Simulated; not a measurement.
# Br6Y2, LDA: a self-consistent calculation at fixed positions

Program: an electronic-structure code (development build), plane waves with its own PAW datasets. The cell is a known structure type with other elements put in, at an estimated volume. It was generated, and needn't be a real material.

## Input

Lengths are in Å, energies in eV and positions fractional. Keys for the starting density, mixing and convergence are left out.

```yaml
crystal:
  lattice:
    - [6.808336, 0.0, 0.0]
    - [-3.404168, 5.896199, 0.0]
    - [-3.404168, 1.9654, 6.329614]
  atoms:
    - { symbol: Br, position: [0.07123, 0.58246, 0.24936] }
    - { symbol: Br, position: [0.41754, 0.23941, 0.24936] }
    - { symbol: Br, position: [0.76059, 0.92877, 0.24936] }
    - { symbol: Br, position: [0.92877, 0.41754, 0.75064] }
    - { symbol: Br, position: [0.58246, 0.76059, 0.75064] }
    - { symbol: Br, position: [0.23941, 0.07123, 0.75064] }
    - { symbol: "Y", position: [0.16627, 0.83373, 0.49881] }
    - { symbol: "Y", position: [0.83373, 0.16627, 0.50119] }
kpoints:
  mp_grid: { grid: [3, 3, 3], shift: [0.0, 0.0, 0.0] }
magnetization:
  spin_polarized: false
scf:
  occupations: { method: fermi_dirac }
  lower_state_search: "off"
hamiltonian:
  pseudopotentials: { kind: paw }
  xc: lda
basis:
  ecutwfc: 420
```

## Result

- Free energy: -23669.1670 eV per cell, -2958.6459 eV per atom (its zero depends on the PAW datasets)
- Energy extrapolated to zero smearing: -23669.1670 eV per cell
- Valence electrons: 64
- k-points at the start of the run: 6
- Spin: not polarised

Electrons near each atom are the smooth valence density's integral over a sphere (radii in Å: Br 1.40, Y 1.40). The spheres may overlap, only waves up to 11 Å⁻¹ are summed, and the values aren't ionic charges.

| Atom | Electrons |
|---|---|
| Br 1 | 6.12 |
| Br 2 | 6.12 |
| Br 3 | 6.12 |
| Br 4 | 6.12 |
| Br 5 | 6.12 |
| Br 6 | 6.12 |
| Y 7 | 8.91 |
| Y 8 | 8.91 |

Long-wave Fourier components of the smooth valence density, as its integral over the cell times exp(-iG·r), in electrons:

| h k l | d, Å | Re | Im |
|---|---|---|---|
| 0 0 1 | 6.330 | -17.5 | 0.00 |
| 1 0 0 | 5.631 | 9.47 | 0.00 |
| 1 -1 -1 | 5.631 | 9.47 | 0.00 |
| 0 1 0 | 5.631 | 9.47 | 0.00 |
| 1 0 -1 | 5.009 | -8.50 | 0.00 |
| 0 1 1 | 5.009 | -8.50 | 0.00 |
| 1 -1 0 | 5.009 | -8.50 | 0.00 |
| 0 1 -1 | 3.698 | -5.90 | 0.00 |
| 1 0 1 | 3.698 | -5.90 | 0.00 |
| 1 -1 -2 | 3.698 | -5.90 | 0.00 |
| 2 -1 -1 | 3.404 | 1.38 | 0.00 |
| 1 1 0 | 3.404 | 1.38 | 0.00 |
| 1 -2 -1 | 3.404 | 1.38 | 0.00 |
| 0 1 2 | 3.193 | 4.77 | 0.00 |

This state isn't known to be the ground state.
